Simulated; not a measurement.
# Ag4Ga4Se8, PBE: a self-consistent calculation at fixed positions

Program: an electronic-structure code (development build), plane waves with its own PAW datasets. The cell is a slab in vacuum. It was generated, and needn't be a real material.

## Input

Lengths are in Å, energies in eV and positions fractional. Keys for the starting density, mixing and convergence are left out.

```yaml
crystal:
  lattice:
    - [6.000347, 0.0, 0.0]
    - [2.991088, -10.462354, 0.0]
    - [0.0, 0.0, 20.16451975]
  atoms:
    - { symbol: Ag, position: [0.167576, 0.665054, 0.45525209] }
    - { symbol: Ag, position: [0.417875, 0.170399, 0.60489143] }
    - { symbol: Ag, position: [0.363905, 0.28646, 0.41935761] }
    - { symbol: Ag, position: [0.631271, 0.788614, 0.56920617] }
    - { symbol: Ga, position: [0.535102, 0.903944, 0.37609175] }
    - { symbol: Ga, position: [0.792215, 0.413899, 0.53498715] }
    - { symbol: Ga, position: [0.982272, 0.032104, 0.49189635] }
    - { symbol: Ga, position: [0.237526, 0.545825, 0.64130256] }
    - { symbol: Se, position: [0.416796, 0.73011, 0.35869744] }
    - { symbol: Se, position: [0.659285, 0.226795, 0.51028637] }
    - { symbol: Se, position: [0.216973, 0.076295, 0.4033638] }
    - { symbol: Se, position: [0.453589, 0.585168, 0.55831135] }
    - { symbol: Se, position: [0.015248, 0.477776, 0.44001745] }
    - { symbol: Se, position: [0.22923, 0.984513, 0.58949368] }
    - { symbol: Se, position: [0.82398, 0.862439, 0.46602735] }
    - { symbol: Se, position: [0.075061, 0.376347, 0.62670668] }
kpoints:
  mp_grid: { grid: [3, 2, 1], shift: [0.0, 0.0, 0.0] }
magnetization:
  spin_polarized: false
scf:
  occupations: { method: fermi_dirac }
hamiltonian:
  pseudopotentials: { kind: paw }
  xc: pbe
basis:
  ecutwfc: 420
efield:
  axis: 3
  dipole_correction: true
```

## Result

- Free energy: -89247.7679 eV per cell, -5577.9855 eV per atom (its zero depends on the PAW datasets)
- Energy extrapolated to zero smearing: -89247.6377 eV per cell
- Valence electrons: 256
- k-points at the start of the run: 4
- Spin: not polarised

Electrons near each atom are the smooth valence density's integral over a sphere (radii in Å: Ag 1.40, Ga 1.40, Se 1.40). The spheres may overlap, only waves up to 11 Å⁻¹ are summed, and the values aren't ionic charges.

| Atom | Electrons |
|---|---|
| Ag 1 | 18.12 |
| Ag 2 | 18.01 |
| Ag 3 | 18.03 |
| Ag 4 | 17.91 |
| Ga 5 | 12.13 |
| Ga 6 | 12.06 |
| Ga 7 | 12.16 |
| Ga 8 | 12.03 |
| Se 9 | 14.98 |
| Se 10 | 15.12 |
| Se 11 | 15.07 |
| Se 12 | 15.16 |
| Se 13 | 15.01 |
| Se 14 | 14.96 |
| Se 15 | 15.13 |
| Se 16 | 15.07 |

Long-wave Fourier components of the smooth valence density, as its integral over the cell times exp(-iG·r), in electrons:

| h k l | d, Å | Re | Im |
|---|---|---|---|
| 0 0 1 | 20.165 | -217 | 4.09 |
| 0 1 0 | 10.462 | -0.62 | 2.44 |
| 0 0 2 | 10.082 | 123 | -5.26 |
| 0 1 1 | 9.287 | 15.4 | -15.0 |
| 0 1 -1 | 9.287 | -16.8 | 13.8 |
| 0 1 2 | 7.260 | -16.2 | 14.5 |
| 0 1 -2 | 7.260 | 20.9 | -19.3 |
| 0 0 3 | 6.721 | -22.5 | 2.20 |
| 1 0 0 | 5.769 | -19.9 | -42.5 |
| 1 1 0 | 5.767 | -25.0 | -1.54 |
| 0 1 3 | 5.655 | 4.59 | -3.59 |
| 0 1 -3 | 5.655 | -5.91 | 7.50 |
| 1 0 1 | 5.547 | 11.8 | 30.8 |
| 1 0 -1 | 5.547 | 12.8 | 23.0 |

This state isn't known to be the ground state.
